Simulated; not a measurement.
# HoN, a composed functional: a self-consistent calculation at fixed positions

Program: an electronic-structure code (development build), plane waves with its own PAW datasets. The cell is a known structure type with other elements put in, at an estimated volume. It was generated, and needn't be a real material.

## Input

Lengths are in Å, energies in eV and positions fractional. Keys for the starting density, mixing and convergence are left out.

```yaml
crystal:
  lattice:
    - [0.0, 2.439311, 2.439311]
    - [2.439311, 0.0, 2.439311]
    - [2.439311, 2.439311, 0.0]
  atoms:
    - { symbol: Ho, position: [0.0, 0.0, 0.0], spin: 4.0 }
    - { symbol: "N", position: [0.5, 0.5, 0.5] }
kpoints:
  mp_grid: { grid: [6, 6, 6], shift: [0, 0, 0] }
magnetization:
  spin_polarized: true
scf:
  occupations: { method: fermi_dirac, width: 0.0547 }
hamiltonian:
  pseudopotentials: { kind: paw }
  xc: { exchange: pbesol, correlation: pbesol, exx: { coeff: 0.33 } }
basis:
  ecutwfc: 420
```

## Result

- Free energy: -11631.7818 eV per cell, -5815.8909 eV per atom (its zero depends on the PAW datasets)
- Energy extrapolated to zero smearing: -11631.7818 eV per cell
- Valence electrons: 26
- k-points at the start of the run: 16
- Spin: collinear
- Total spin moment of the cell: about 4.0 μB

Electrons near each atom are the smooth valence density's integral over a sphere (radii in Å: Ho 1.40, N 1.02). The spheres may overlap, only waves up to 11 Å⁻¹ are summed, and the values aren't ionic charges. The spin moments are the program's own, from other spheres that don't overlap.

| Atom | Electrons | Spin moment, μB |
|---|---|---|
| Ho 1 | 18.89 | 3.99 |
| N 2 | 4.87 | -0.05 |

Long-wave Fourier components of the smooth valence density, as its integral over the cell times exp(-iG·r), in electrons:

| h k l | d, Å | Re | Im |
|---|---|---|---|
| 0 0 1 | 2.817 | 9.49 | 0.00 |
| 0 1 0 | 2.817 | 9.49 | 0.00 |
| 1 0 0 | 2.817 | 9.49 | 0.00 |
| 1 1 1 | 2.817 | 9.49 | 0.00 |
| 0 1 1 | 2.439 | 14.3 | 0.00 |
| 1 0 1 | 2.439 | 14.3 | 0.00 |
| 1 1 0 | 2.439 | 14.3 | 0.00 |
| 0 1 -1 | 1.725 | 8.97 | 0.00 |
| 1 0 -1 | 1.725 | 8.97 | 0.00 |
| 1 1 2 | 1.725 | 8.97 | 0.00 |
| 1 2 1 | 1.725 | 8.97 | 0.00 |
| 1 -1 0 | 1.725 | 8.97 | 0.00 |
| 2 1 1 | 1.725 | 8.97 | 0.00 |
| 0 1 2 | 1.471 | 4.83 | 0.00 |

This state isn't known to be the ground state. An open f shell has many self-consistent states, and a run often ends in a higher one.
